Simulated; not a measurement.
# Hg2Se4Co4, PBE: a self-consistent calculation at fixed positions

Program: an electronic-structure code (development build), plane waves with its own PAW datasets. The cell is a crystal's, with a point defect. It was generated, and needn't be a real material.

## Input

Lengths are in Å, energies in eV and positions fractional. Keys for the starting density, mixing and convergence are left out.

```yaml
crystal:
  lattice:
    - [0.021622, 7.784024, -0.026496]
    - [3.87043, 0.010811, -0.002211]
    - [1.944498, 1.974648, -6.777923]
  atoms:
    - { symbol: Hg, position: [0.985768, 0.99169, 0.011345] }
    - { symbol: Hg, position: [0.499248, 0.965377, 0.009282] }
    - { symbol: Se, position: [0.160909, 0.338675, 0.275603] }
    - { symbol: Co, position: [0.670724, 0.36619, 0.322946] }
    - { symbol: Se, position: [0.328034, 0.686881, 0.709516] }
    - { symbol: Se, position: [0.852258, 0.629456, 0.672222] }
    - { symbol: Se, position: [0.370202, 0.235488, 0.511642] }
    - { symbol: Co, position: [0.883131, 0.255969, 0.495973] }
    - { symbol: Co, position: [0.121604, 0.710731, 0.528248] }
    - { symbol: Co, position: [0.630118, 0.706454, 0.523102] }
kpoints:
  mp_grid: { grid: [3, 5, 3], shift: [0.5, 0.0, 0.0] }
magnetization:
  spin_polarized: false
scf:
  occupations: { method: fermi_dirac }
  lower_state_search: "off"
hamiltonian:
  pseudopotentials: { kind: paw }
  xc: pbe
basis:
  ecutwfc: 420
```

## Result

- Free energy: -70002.9106 eV per cell, -7000.2911 eV per atom (its zero depends on the PAW datasets)
- Energy extrapolated to zero smearing: -70002.6846 eV per cell
- Valence electrons: 172
- k-points at the start of the run: 23
- Spin: not polarised

Electrons near each atom are the smooth valence density's integral over a sphere (radii in Å: Hg 1.40, Se 1.40, Co 1.39). The spheres may overlap, only waves up to 11 Å⁻¹ are summed, and the values aren't ionic charges.

| Atom | Electrons |
|---|---|
| Hg 1 | 18.47 |
| Hg 2 | 18.47 |
| Se 3 | 15.03 |
| Co 4 | 16.58 |
| Se 5 | 15.33 |
| Se 6 | 15.63 |
| Se 7 | 15.33 |
| Co 8 | 17.04 |
| Co 9 | 17.08 |
| Co 10 | 16.87 |

Long-wave Fourier components of the smooth valence density, as its integral over the cell times exp(-iG·r), in electrons:

| h k l | d, Å | Re | Im |
|---|---|---|---|
| 1 0 0 | 7.467 | 4.47 | 2.52 |
| 0 0 1 | 6.770 | -45.6 | 1.77 |
| 1 0 1 | 5.915 | 1.07 | -6.17 |
| 1 0 -1 | 4.432 | -6.38 | -5.23 |
| 2 0 1 | 3.747 | -1.24 | 3.44 |
| 2 0 0 | 3.734 | 6.33 | 0.17 |
| 0 1 1 | 3.722 | 3.79 | 2.37 |
| 0 1 0 | 3.720 | -6.49 | 4.22 |
| 1 0 2 | 3.474 | -4.50 | 2.82 |
| 1 1 1 | 3.447 | -2.02 | 4.19 |
| 1 -1 0 | 3.431 | -5.57 | -1.19 |
| 0 0 2 | 3.385 | 41.5 | -14.0 |
| 1 1 0 | 3.237 | 0.70 | -9.26 |
| 1 -1 -1 | 3.227 | 1.53 | 16.1 |

This state isn't known to be the ground state.
